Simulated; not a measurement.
# KF, a composed functional: a self-consistent calculation at fixed positions

Program: an electronic-structure code (development build), plane waves with its own PAW datasets. The cell is strained, with displaced atoms. It was generated, and needn't be a real material.

## Input

Lengths are in Å, energies in eV and positions fractional. Keys for the starting density, mixing and convergence are left out.

```yaml
crystal:
  lattice:
    - [-0.009085, 2.589698, 2.618249]
    - [2.628313, -0.01069, 2.619853]
    - [2.631285, 2.594275, -0.013662]
  atoms:
    - { symbol: K, position: [0.025349, 0.918176, 0.022295] }
    - { symbol: F, position: [0.54109, 0.545425, 0.492433] }
kpoints:
  mp_grid: { grid: [6, 6, 6], shift: [0.5, 0.5, 0.5] }
magnetization:
  spin_polarized: false
scf:
  occupations: { method: fermi_dirac }
  lower_state_search: "off"
hamiltonian:
  pseudopotentials: { kind: paw }
  xc: { exchange: { rpbe: 0.19, pbe: 0.81 }, correlation: pbe }
basis:
  ecutwfc: 420
```

## Result

- Free energy: -2349.7059 eV per cell, -1174.8529 eV per atom (its zero depends on the PAW datasets)
- Energy extrapolated to zero smearing: -2349.7059 eV per cell
- Valence electrons: 16
- k-points at the start of the run: 108
- Spin: not polarised

Electrons near each atom are the smooth valence density's integral over a sphere (radii in Å: K 1.40, F 0.96). The spheres may overlap, only waves up to 11 Å⁻¹ are summed, and the values aren't ionic charges.

| Atom | Electrons |
|---|---|
| K 1 | 7.96 |
| F 2 | 6.72 |

Long-wave Fourier components of the smooth valence density, as its integral over the cell times exp(-iG·r), in electrons:

| h k l | d, Å | Re | Im |
|---|---|---|---|
| 0 0 1 | 3.032 | -0.53 | -0.98 |
| 0 1 0 | 3.028 | -0.92 | 4.10 |
| 1 0 0 | 3.025 | -0.37 | 0.62 |
| 1 1 1 | 3.011 | 0.07 | 3.74 |
| 0 1 1 | 2.634 | 9.19 | 0.41 |
| 1 1 0 | 2.626 | 8.60 | -1.14 |
| 1 0 1 | 2.597 | 9.20 | -2.36 |
| 1 0 -1 | 1.864 | 6.03 | -1.16 |
| 1 2 1 | 1.855 | 4.46 | -0.90 |
| 0 1 -1 | 1.852 | 5.42 | 0.33 |
| 1 -1 0 | 1.852 | 5.58 | -1.46 |
| 1 1 2 | 1.847 | 5.74 | -1.39 |
| 2 1 1 | 1.841 | 5.09 | -2.34 |
| 1 -1 -1 | 1.588 | -1.46 | -0.81 |

This state isn't known to be the ground state.
